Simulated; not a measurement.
# HgBrO6H3, a composed functional: a self-consistent calculation at fixed positions

Program: an electronic-structure code (development build), plane waves with its own PAW datasets. The cell is a known structure type with other elements put in, at an estimated volume, with no exact symmetry. It was generated, and needn't be a real material.

## Input

Lengths are in Å, energies in eV and positions fractional. Keys for the starting density, mixing and convergence are left out.

```yaml
crystal:
  lattice:
    - [4.616288, 0.0, 0.0]
    - [2.246606, 4.577599, 0.0]
    - [1.262118, 1.887585, 4.885383]
  atoms:
    - { symbol: Hg, position: [0.0, 0.0, 0.0] }
    - { symbol: Br, position: [0.52212, 0.52248, 0.48254] }
    - { symbol: O, position: [0.7799, 0.4264, 0.7348] }
    - { symbol: O, position: [0.5422, 0.89, 0.3179] }
    - { symbol: O, position: [0.5049, 0.1288, 0.6672] }
    - { symbol: H, position: [0.692883, 0.131804, 0.69924] }
    - { symbol: O, position: [0.271, 0.5785, 0.2407] }
    - { symbol: O, position: [0.87, 0.3415, 0.2739] }
    - { symbol: H, position: [0.938767, 0.269294, 0.44834] }
    - { symbol: O, position: [0.1726, 0.6679, 0.7013] }
    - { symbol: H, position: [0.208726, 0.547688, 0.885459] }
kpoints:
  mp_grid: { grid: [4, 4, 4], shift: [0.5, 0.5, 0.5] }
magnetization:
  spin_polarized: false
scf:
  occupations: { method: fermi_dirac }
  lower_state_search: "off"
hamiltonian:
  pseudopotentials: { kind: paw }
  xc: { exchange: r2scan, correlation: pbe }
basis:
  ecutwfc: 500
```

## Result

- Free energy: -20060.3449 eV per cell, -1823.6677 eV per atom (its zero depends on the PAW datasets)
- Energy extrapolated to zero smearing: -20060.3440 eV per cell
- Valence electrons: 66
- k-points at the start of the run: 32
- Spin: not polarised

Electrons near each atom are the smooth valence density's integral over a sphere (radii in Å: Hg 1.40, Br 1.40, O 0.95, H 0.66). The spheres may overlap, only waves up to 11 Å⁻¹ are summed, and the values aren't ionic charges.

| Atom | Electrons |
|---|---|
| Hg 1 | 18.78 |
| Br 2 | 8.59 |
| O 3 | 5.77 |
| O 4 | 5.68 |
| O 5 | 5.89 |
| H 6 | 1.26 |
| O 7 | 5.76 |
| O 8 | 5.91 |
| H 9 | 1.21 |
| O 10 | 5.94 |
| H 11 | 1.15 |

Long-wave Fourier components of the smooth valence density, as its integral over the cell times exp(-iG·r), in electrons:

| h k l | d, Å | Re | Im |
|---|---|---|---|
| 0 0 1 | 4.885 | 3.86 | -0.06 |
| 0 1 0 | 4.270 | 4.32 | -0.46 |
| 1 0 0 | 4.136 | 8.02 | 1.47 |
| 0 1 1 | 4.010 | 18.6 | 0.71 |
| 1 1 0 | 3.797 | 18.5 | -0.10 |
| 1 1 1 | 3.763 | 7.41 | 1.88 |
| 1 0 1 | 3.257 | 17.6 | -1.20 |
| 1 0 -1 | 3.065 | 18.4 | -2.13 |
| 0 1 -1 | 2.760 | 9.48 | 0.48 |
| 1 1 -1 | 2.566 | 16.3 | -0.61 |
| 0 1 2 | 2.554 | 14.6 | 0.73 |
| 1 1 2 | 2.535 | 16.4 | -1.51 |
| 1 2 1 | 2.526 | 4.57 | 1.32 |
| 1 -1 0 | 2.522 | -5.18 | 2.64 |

This state isn't known to be the ground state.
